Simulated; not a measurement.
# Ti2Sn2Er2, PBEsol: a self-consistent calculation at fixed positions

Program: an electronic-structure code (development build), plane waves with its own PAW datasets. The cell is a known structure type with other elements put in, at an estimated volume. It was generated, and needn't be a real material.

## Input

Lengths are in Å, energies in eV and positions fractional. Keys for the starting density, mixing and convergence are left out.

```yaml
crystal:
  lattice:
    - [4.200741, 0.0, 0.0]
    - [0.0, 4.200741, 0.0]
    - [0.0, 0.0, 7.920386]
  atoms:
    - { symbol: Ti, position: [0.75, 0.25, 0.0] }
    - { symbol: Ti, position: [0.25, 0.75, 0.0] }
    - { symbol: Sn, position: [0.25, 0.25, 0.259] }
    - { symbol: Sn, position: [0.75, 0.75, 0.741] }
    - { symbol: Er, position: [0.25, 0.25, 0.656] }
    - { symbol: Er, position: [0.75, 0.75, 0.344] }
kpoints:
  mp_grid: { grid: [4, 4, 3], shift: [0.0, 0.0, 0.5] }
magnetization:
  spin_polarized: false
scf:
  occupations: { method: fermi_dirac }
  lower_state_search: "off"
hamiltonian:
  pseudopotentials: { kind: paw }
  xc: pbesol
basis:
  ecutwfc: 420
```

## Result

- Free energy: -40795.2563 eV per cell, -6799.2094 eV per atom (its zero depends on the PAW datasets)
- Energy extrapolated to zero smearing: -40794.6325 eV per cell
- Valence electrons: 96
- k-points at the start of the run: 12
- Spin: not polarised

Electrons near each atom are the smooth valence density's integral over a sphere (radii in Å: Ti 1.40, Sn 1.40, Er 1.40). The spheres may overlap, only waves up to 11 Å⁻¹ are summed, and the values aren't ionic charges.

| Atom | Electrons |
|---|---|
| Ti 1 | 10.75 |
| Ti 2 | 10.75 |
| Sn 3 | 12.54 |
| Sn 4 | 12.54 |
| Er 5 | 20.03 |
| Er 6 | 20.03 |

Long-wave Fourier components of the smooth valence density, as its integral over the cell times exp(-iG·r), in electrons:

| h k l | d, Å | Re | Im |
|---|---|---|---|
| 0 0 1 | 7.920 | -2.10 | 0.00 |
| 0 0 2 | 3.960 | -15.4 | 0.00 |
| 0 1 1 | 3.711 | 8.01 | 0.00 |
| 0 1 -1 | 3.711 | -8.01 | 0.00 |
| 1 0 1 | 3.711 | 8.01 | 0.00 |
| 1 0 -1 | 3.711 | -8.01 | 0.00 |
| 1 1 0 | 2.970 | -30.8 | 0.00 |
| 1 -1 0 | 2.970 | 30.8 | 0.00 |
| 0 1 2 | 2.882 | -24.3 | 0.00 |
| 0 1 -2 | 2.882 | 24.3 | 0.00 |
| 1 0 2 | 2.882 | -24.3 | 0.00 |
| 1 0 -2 | 2.882 | 24.3 | 0.00 |
| 1 1 1 | 2.781 | 29.8 | 0.00 |
| 1 1 -1 | 2.781 | 29.8 | 0.00 |

This state isn't known to be the ground state.
